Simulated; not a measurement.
# O4Au2K2Sc3Li, a composed functional: a self-consistent calculation at fixed positions

Program: an electronic-structure code (development build), plane waves with its own PAW datasets. The cell is a crystal's, with a point defect. It was generated, and needn't be a real material.

## Input

Lengths are in Å, energies in eV and positions fractional. Keys for the starting density, mixing and convergence are left out.

```yaml
crystal:
  lattice:
    - [10.029934, 0.257897, 0.049231]
    - [0.137598, 5.359377, 0.092794]
    - [0.019201, 0.067832, 3.971352]
  atoms:
    - { symbol: O, position: [0.139744, 0.747001, 0.002493] }
    - { symbol: O, position: [0.856952, 0.243183, 0.991862] }
    - { symbol: O, position: [0.636737, 0.733489, 0.514724] }
    - { symbol: O, position: [0.355678, 0.267295, 0.520141] }
    - { symbol: Au, position: [0.002623, 0.987828, 0.993548] }
    - { symbol: Au, position: [0.494351, 0.496085, 0.498545] }
    - { symbol: K, position: [0.994029, 0.498249, 0.509957] }
    - { symbol: K, position: [0.499215, 0.992993, 0.998319] }
    - { symbol: Sc, position: [0.278029, 0.398579, 0.987577] }
    - { symbol: Li, position: [0.73315, 0.588846, 0.007672] }
    - { symbol: Sc, position: [0.767426, 0.099656, 0.514403] }
    - { symbol: Sc, position: [0.23442, 0.900724, 0.513689] }
kpoints:
  mp_grid: { grid: [2, 4, 5], shift: [0.0, 0.0, 0.0] }
magnetization:
  spin_polarized: false
scf:
  occupations: { method: fermi_dirac }
  lower_state_search: "off"
hamiltonian:
  pseudopotentials: { kind: paw }
  xc: { exchange: r2scan, correlation: pbesol }
total_charge: 2
basis:
  ecutwfc: 500
```

## Result

- Free energy: -38386.8564 eV per cell, -3198.9047 eV per atom (its zero depends on the PAW datasets)
- Energy extrapolated to zero smearing: -38386.7728 eV per cell
- Valence electrons: 114
- k-points at the start of the run: 22
- Spin: not polarised

Electrons near each atom are the smooth valence density's integral over a sphere (radii in Å: O 0.95, Au 1.40, K 1.40, Sc 1.40, Li 1.40). The spheres may overlap, only waves up to 11 Å⁻¹ are summed, and the values aren't ionic charges.

| Atom | Electrons |
|---|---|
| O 1 | 5.78 |
| O 2 | 5.69 |
| O 3 | 5.62 |
| O 4 | 5.76 |
| Au 5 | 18.30 |
| Au 6 | 18.15 |
| K 7 | 7.87 |
| K 8 | 7.90 |
| Sc 9 | 9.43 |
| Li 10 | 2.53 |
| Sc 11 | 9.18 |
| Sc 12 | 9.28 |

Long-wave Fourier components of the smooth valence density, as its integral over the cell times exp(-iG·r), in electrons:

| h k l | d, Å | Re | Im |
|---|---|---|---|
| 1 0 0 | 10.020 | -0.02 | -8.11 |
| 0 1 0 | 5.352 | 4.07 | -2.85 |
| 2 0 0 | 5.010 | 14.2 | 3.66 |
| 1 1 0 | 4.824 | 24.6 | 6.55 |
| 1 -1 0 | 4.623 | 17.1 | 3.19 |
| 0 0 1 | 3.970 | -5.37 | 4.11 |
| 2 1 0 | 3.754 | 18.8 | 1.47 |
| 1 0 1 | 3.701 | 25.6 | -4.57 |
| 1 0 -1 | 3.680 | 24.4 | -5.42 |
| 2 -1 0 | 3.568 | -26.4 | -7.60 |
| 3 0 0 | 3.340 | -0.10 | 3.23 |
| 0 1 1 | 3.241 | 19.5 | -0.62 |
| 0 1 -1 | 3.138 | 17.5 | -2.24 |
| 2 0 1 | 3.124 | 3.77 | -0.83 |

This state isn't known to be the ground state.
